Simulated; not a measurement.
# TmSn6Mn6, PBE: a self-consistent calculation at fixed positions

Program: an electronic-structure code (development build), plane waves with its own PAW datasets. The cell is a known structure type with other elements put in, then strained and with its atoms displaced. It was generated, and needn't be a real material.

## Input

Lengths are in Å, energies in eV and positions fractional. Keys for the starting density, mixing and convergence are left out.

```yaml
crystal:
  lattice:
    - [2.751905, 4.742587, 0.012223]
    - [-2.744608, 4.738374, 0.007483]
    - [0.007734, 0.018563, 8.934222]
  atoms:
    - { symbol: Tm, position: [0.022658, 0.01446, 0.00483] }
    - { symbol: Sn, position: [0.314769, 0.347287, 0.490509] }
    - { symbol: Sn, position: [0.662953, 0.689413, 0.49431] }
    - { symbol: Sn, position: [0.324513, 0.327014, 0.000948] }
    - { symbol: Sn, position: [0.6626, 0.685235, 0.99674] }
    - { symbol: Sn, position: [0.971906, 0.004908, 0.663382] }
    - { symbol: Sn, position: [0.001602, 0.002253, 0.338157] }
    - { symbol: Mn, position: [0.52755, 0.504301, 0.754527] }
    - { symbol: Mn, position: [0.489412, 0.004278, 0.759027] }
    - { symbol: Mn, position: [0.98203, 0.494822, 0.762053] }
    - { symbol: Mn, position: [0.004638, 0.478566, 0.246172] }
    - { symbol: Mn, position: [0.50226, 0.989786, 0.2488] }
    - { symbol: Mn, position: [0.506735, 0.518799, 0.237474] }
kpoints:
  mp_grid: { grid: [4, 4, 2], shift: [0.0, 0.5, 0.0] }
magnetization:
  spin_polarized: false
scf:
  occupations: { method: fermi_dirac }
  lower_state_search: "off"
hamiltonian:
  pseudopotentials: { kind: paw }
  xc: pbe
basis:
  ecutwfc: 420
```

## Result

- Free energy: -72447.8416 eV per cell, -5572.9109 eV per atom (its zero depends on the PAW datasets)
- Energy extrapolated to zero smearing: -72447.2917 eV per cell
- Valence electrons: 197
- k-points at the start of the run: 16
- Spin: not polarised

Electrons near each atom are the smooth valence density's integral over a sphere (radii in Å: Tm 1.40, Sn 1.40, Mn 1.40). The spheres may overlap, only waves up to 11 Å⁻¹ are summed, and the values aren't ionic charges.

| Atom | Electrons |
|---|---|
| Tm 1 | 20.97 |
| Sn 2 | 12.32 |
| Sn 3 | 12.38 |
| Sn 4 | 12.51 |
| Sn 5 | 12.59 |
| Sn 6 | 12.34 |
| Sn 7 | 12.35 |
| Mn 8 | 14.52 |
| Mn 9 | 14.55 |
| Mn 10 | 14.57 |
| Mn 11 | 14.59 |
| Mn 12 | 14.61 |
| Mn 13 | 14.52 |

Long-wave Fourier components of the smooth valence density, as its integral over the cell times exp(-iG·r), in electrons:

| h k l | d, Å | Re | Im |
|---|---|---|---|
| 0 0 1 | 8.934 | 12.1 | -1.67 |
| 1 0 0 | 4.758 | -5.32 | 1.10 |
| 0 1 0 | 4.752 | -4.08 | -0.49 |
| 1 1 0 | 4.740 | -10.2 | -11.6 |
| 0 0 2 | 4.467 | -23.5 | 2.56 |
| 1 0 1 | 4.206 | 1.53 | -3.35 |
| 0 1 1 | 4.197 | 7.38 | -2.45 |
| 1 1 1 | 4.195 | 5.84 | -5.97 |
| 0 1 -1 | 4.194 | 6.05 | -1.94 |
| 1 0 -1 | 4.194 | 10.7 | -2.92 |
| 1 1 -1 | 4.180 | 6.50 | -5.82 |
| 1 0 2 | 3.263 | 14.8 | -7.13 |
| 1 1 2 | 3.258 | 11.4 | -1.49 |
| 0 1 2 | 3.256 | 14.1 | -1.04 |

This state isn't known to be the ground state.
